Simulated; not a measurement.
# Li2P2H4O4, a composed functional: a self-consistent calculation at fixed positions

Program: an electronic-structure code (development build), plane waves with its own PAW datasets. The cell matches entry 2014097 of the Crystallography Open Database, at 0.982 times its volume per atom.

## Input

Lengths are in Å, energies in eV and positions fractional. Keys for the starting density, mixing and convergence are left out.

```yaml
crystal:
  lattice:
    - [0.0, 5.278187, 0.0]
    - [4.649212, -2.639094, 0.0]
    - [2.037519, 0.0, -6.175709]
  atoms:
    - { symbol: Li, position: [0.2503, 0.0, 0.0] }
    - { symbol: Li, position: [0.7497, 0.0, 0.0] }
    - { symbol: P, position: [0.80832, 0.61664, 0.73192] }
    - { symbol: P, position: [0.19168, 0.38336, 0.26808] }
    - { symbol: H, position: [0.663, 0.692, 0.581] }
    - { symbol: H, position: [0.971, 0.308, 0.419] }
    - { symbol: H, position: [0.337, 0.308, 0.419] }
    - { symbol: H, position: [0.029, 0.692, 0.581] }
    - { symbol: O, position: [0.9156, 0.8312, 0.8565] }
    - { symbol: O, position: [0.0844, 0.1688, 0.1435] }
    - { symbol: O, position: [0.6438, 0.2876, 0.8444] }
    - { symbol: O, position: [0.3562, 0.7124, 0.1556] }
kpoints:
  mp_grid: { grid: [4, 4, 3], shift: [0.0, 0.0, 0.0] }
magnetization:
  spin_polarized: false
scf:
  occupations: { method: fermi_dirac }
  lower_state_search: "off"
hamiltonian:
  pseudopotentials: { kind: paw }
  xc: { exchange: r2scan, correlation: pbesol }
basis:
  ecutwfc: 500
```

## Result

- Free energy: -4285.8446 eV per cell, -357.1537 eV per atom (its zero depends on the PAW datasets)
- Energy extrapolated to zero smearing: -4285.8446 eV per cell
- Valence electrons: 44
- k-points at the start of the run: 17
- Spin: not polarised

Electrons near each atom are the smooth valence density's integral over a sphere (radii in Å: Li 1.40, P 1.39, H 0.66, O 0.95). The spheres may overlap, only waves up to 11 Å⁻¹ are summed, and the values aren't ionic charges.

| Atom | Electrons |
|---|---|
| Li 1 | 3.78 |
| Li 2 | 3.78 |
| P 3 | 8.45 |
| P 4 | 8.45 |
| H 5 | 0.85 |
| H 6 | 0.85 |
| H 7 | 0.85 |
| H 8 | 0.85 |
| O 9 | 6.02 |
| O 10 | 6.02 |
| O 11 | 6.01 |
| O 12 | 6.01 |

Long-wave Fourier components of the smooth valence density, as the integral over the cell of the density times exp(-iG·r), in electrons:

| h k l | d, Å | Re | Im |
|---|---|---|---|
| 0 0 1 | 6.176 | 14.5 | 0.00 |
| 1 0 0 | 4.530 | 5.56 | 0.00 |
| 1 -1 0 | 4.530 | 5.56 | 0.00 |
| 0 1 0 | 4.415 | 1.86 | 0.00 |
| 0 1 1 | 4.282 | 3.95 | 0.00 |
| 1 0 1 | 3.970 | -15.1 | 0.00 |
| 1 -1 -1 | 3.970 | -15.1 | 0.00 |
| 1 -1 1 | 3.401 | 15.6 | 0.00 |
| 1 0 -1 | 3.401 | 15.6 | 0.00 |
| 0 1 -1 | 3.154 | 9.35 | 0.00 |
| 0 0 2 | 3.088 | -3.58 | 0.00 |
| 0 1 2 | 3.012 | 8.65 | 0.00 |
| 1 0 2 | 2.767 | -9.33 | 0.00 |
| 1 -1 -2 | 2.767 | -9.33 | 0.00 |

This state isn't known to be the ground state.
